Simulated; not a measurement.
# Sn2Y2Pd2, a composed functional: a self-consistent calculation at fixed positions

Program: an electronic-structure code (development build), plane waves with its own PAW datasets. The cell is a known structure type with other elements put in, at an estimated volume. It was generated, and needn't be a real material.

## Input

Lengths are in Å, energies in eV and positions fractional. Keys for the starting density, mixing and convergence are left out.

```yaml
crystal:
  lattice:
    - [2.30129229, 3.98595438, 0.0]
    - [-2.30129229, 3.98595438, 0.0]
    - [0.0, 0.0, 7.32024841]
  atoms:
    - { symbol: Sn, position: [0.6667, 0.6666, 0.47249] }
    - { symbol: Sn, position: [0.3334, 0.3333, 0.97249] }
    - { symbol: "Y", position: [0.0, 0.0, 0.2498] }
    - { symbol: "Y", position: [0.0, 0.0, 0.7498] }
    - { symbol: Pd, position: [0.6667, 0.6666, 0.07], spin: 1.0 }
    - { symbol: Pd, position: [0.3334, 0.3333, 0.57], spin: -1.0 }
kpoints:
  mp_grid: { grid: [5, 5, 3], shift: [0, 0, 0] }
magnetization:
  spin_polarized: true
scf:
  occupations: { method: gaussian, width: 0.0229 }
hamiltonian:
  pseudopotentials: { kind: paw }
  xc:
    exchange: pbe
    correlation: pbe
    exx: { coeff: 0.429, omega: 0.266 }
basis:
  ecutwfc: 420
```

## Result

- Free energy: -33729.2322 eV per cell, -5621.5387 eV per atom (its zero depends on the PAW datasets)
- Energy extrapolated to zero smearing: -33729.2317 eV per cell
- Valence electrons: 86
- k-points at the start of the run: 38
- Spin: collinear
- Total spin moment of the cell: about 0.1 μB

Electrons near each atom are the smooth valence density's integral over a sphere (radii in Å: Sn 1.40, Y 1.40, Pd 1.40). The spheres may overlap, only waves up to 11 Å⁻¹ are summed, and the values aren't ionic charges. The spin moments are the program's own, from other spheres that don't overlap.

| Atom | Electrons | Spin moment, μB |
|---|---|---|
| Sn 1 | 12.40 | 0.01 |
| Sn 2 | 12.40 | 0.01 |
| Y 3 | 8.77 | 0.01 |
| Y 4 | 8.77 | 0.01 |
| Pd 5 | 17.47 | 0.01 |
| Pd 6 | 17.47 | 0.01 |

Long-wave Fourier components of the smooth valence density, as the integral over the cell of the density times exp(-iG·r), in electrons:

| h k l | d, Å | Re | Im |
|---|---|---|---|
| 0 1 0 | 3.986 | -10.5 | -0.01 |
| 1 0 0 | 3.986 | -10.5 | 0.01 |
| 1 1 0 | 3.986 | -10.5 | 0.00 |
| 0 0 2 | 3.660 | 22.3 | -14.3 |
| 0 1 1 | 3.501 | 12.4 | 4.74 |
| 0 1 -1 | 3.501 | -12.4 | 4.73 |
| 1 0 1 | 3.501 | 12.4 | 4.73 |
| 1 0 -1 | 3.501 | -12.4 | 4.74 |
| 1 1 1 | 3.501 | -12.4 | -4.74 |
| 1 1 -1 | 3.501 | 12.4 | -4.74 |
| 0 1 2 | 2.696 | -22.8 | 5.64 |
| 0 1 -2 | 2.696 | -22.8 | -5.65 |
| 1 0 2 | 2.696 | -22.8 | 5.65 |
| 1 0 -2 | 2.696 | -22.8 | -5.64 |

This state isn't known to be the ground state.
